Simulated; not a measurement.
# O3ZrCa, PBE: a self-consistent calculation at fixed positions

Program: an electronic-structure code (development build), plane waves with its own PAW datasets. The cell is strained, with displaced atoms. It was generated, and needn't be a real material.

## Input

Lengths are in Å, energies in eV and positions fractional. Keys for the starting density, mixing and convergence are left out.

```yaml
crystal:
  lattice:
    - [4.067374, 0.005551, -0.216523]
    - [0.005551, 4.002927, -0.098988]
    - [-0.216523, -0.098988, 3.954845]
  atoms:
    - { symbol: O, position: [0.57845, 0.50652, 0.036101] }
    - { symbol: O, position: [0.97687, 0.503875, 0.506468] }
    - { symbol: O, position: [0.510714, 0.035879, 0.469788] }
    - { symbol: Zr, position: [0.528939, 0.552271, 0.484759] }
    - { symbol: Ca, position: [0.022391, 0.995446, 0.945387] }
kpoints:
  mp_grid: { grid: [5, 5, 5], shift: [0.0, 0.5, 0.5] }
magnetization:
  spin_polarized: false
scf:
  occupations: { method: fermi_dirac }
  lower_state_search: "off"
hamiltonian:
  pseudopotentials: { kind: paw }
  xc: pbe
basis:
  ecutwfc: 420
```

## Result

- Free energy: -7709.2440 eV per cell, -1541.8488 eV per atom (its zero depends on the PAW datasets)
- Energy extrapolated to zero smearing: -7709.2440 eV per cell
- Valence electrons: 40
- k-points at the start of the run: 63
- Spin: not polarised

Electrons near each atom are the smooth valence density's integral over a sphere (radii in Å: O 0.95, Zr 1.40, Ca 1.40). The spheres may overlap, only waves up to 11 Å⁻¹ are summed, and the values aren't ionic charges.

| Atom | Electrons |
|---|---|
| O 1 | 5.85 |
| O 2 | 5.83 |
| O 3 | 5.80 |
| Zr 4 | 11.47 |
| Ca 5 | 8.34 |

Long-wave Fourier components of the smooth valence density, as the integral over the cell of the density times exp(-iG·r), in electrons:

| h k l | d, Å | Re | Im |
|---|---|---|---|
| 1 0 0 | 4.050 | -5.56 | 4.07 |
| 0 1 0 | 3.999 | -5.86 | 1.86 |
| 0 0 1 | 3.934 | -6.51 | -0.36 |
| 1 0 -1 | 2.987 | 6.13 | -5.05 |
| 0 1 -1 | 2.877 | 6.28 | -2.96 |
| 1 -1 0 | 2.847 | 6.07 | -3.45 |
| 1 1 0 | 2.844 | 5.36 | -4.84 |
| 0 1 1 | 2.737 | 5.85 | 1.61 |
| 1 0 1 | 2.681 | 6.96 | 3.48 |
| 1 1 -1 | 2.436 | 11.4 | -1.75 |
| 1 -1 -1 | 2.352 | 10.6 | -2.55 |
| 1 -1 1 | 2.264 | 9.95 | -0.83 |
| 1 1 1 | 2.192 | 9.77 | 0.03 |
| 2 0 0 | 2.025 | 14.4 | -4.26 |

This state isn't known to be the ground state.
